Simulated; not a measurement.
# Se2PrRb, PBE: a self-consistent calculation at fixed positions

Program: an electronic-structure code (development build), plane waves with its own PAW datasets. The cell is a known structure type with other elements put in, at an estimated volume. It was generated, and needn't be a real material.

## Input

Lengths are in Å, energies in eV and positions fractional. Keys for the starting density, mixing and convergence are left out.

```yaml
crystal:
  lattice:
    - [4.22628, 0.0, 0.0]
    - [-2.11314, 3.660066, 0.0]
    - [-2.11314, 1.220022, 7.857251]
  atoms:
    - { symbol: Se, position: [0.23314, 0.76686, 0.69942] }
    - { symbol: Se, position: [0.76686, 0.23314, 0.30058] }
    - { symbol: Pr, position: [0.5, 0.5, 0.5] }
    - { symbol: Rb, position: [0.0, 0.0, 0.0] }
kpoints:
  mp_grid: { grid: [5, 5, 3], shift: [0.0, 0.0, 0.5] }
magnetization:
  spin_polarized: false
scf:
  occupations: { method: fermi_dirac }
  lower_state_search: "off"
hamiltonian:
  pseudopotentials: { kind: paw }
  xc: pbe
basis:
  ecutwfc: 420
```

## Result

- Free energy: -21146.2249 eV per cell, -5286.5562 eV per atom (its zero depends on the PAW datasets)
- Energy extrapolated to zero smearing: -21145.9748 eV per cell
- Valence electrons: 54
- k-points at the start of the run: 24
- Spin: not polarised

Electrons near each atom are the smooth valence density's integral over a sphere (radii in Å: Se 1.40, Pr 1.40, Rb 1.40). The spheres may overlap, only waves up to 11 Å⁻¹ are summed, and the values aren't ionic charges.

| Atom | Electrons |
|---|---|
| Se 1 | 15.15 |
| Se 2 | 15.15 |
| Pr 3 | 10.41 |
| Rb 4 | 7.46 |

Long-wave Fourier components of the smooth valence density, as its integral over the cell times exp(-iG·r), in electrons:

| h k l | d, Å | Re | Im |
|---|---|---|---|
| 0 0 1 | 7.857 | -12.9 | 0.00 |
| 0 0 2 | 3.929 | -7.37 | 0.00 |
| 0 1 0 | 3.617 | 0.74 | 0.00 |
| 1 0 0 | 3.617 | 0.74 | 0.00 |
| 1 -1 -1 | 3.617 | 0.74 | 0.00 |
| 0 1 1 | 3.495 | -11.7 | 0.00 |
| 1 0 -1 | 3.495 | -11.7 | 0.00 |
| 1 -1 0 | 3.495 | -11.7 | 0.00 |
| 0 1 -1 | 3.109 | 30.7 | 0.00 |
| 1 0 1 | 3.109 | 30.7 | 0.00 |
| 1 -1 -2 | 3.109 | 30.7 | 0.00 |
| 1 0 -2 | 2.891 | 9.42 | 0.00 |
| 1 -1 1 | 2.891 | 9.42 | 0.00 |
| 0 1 2 | 2.891 | 9.42 | 0.00 |

This state isn't known to be the ground state.
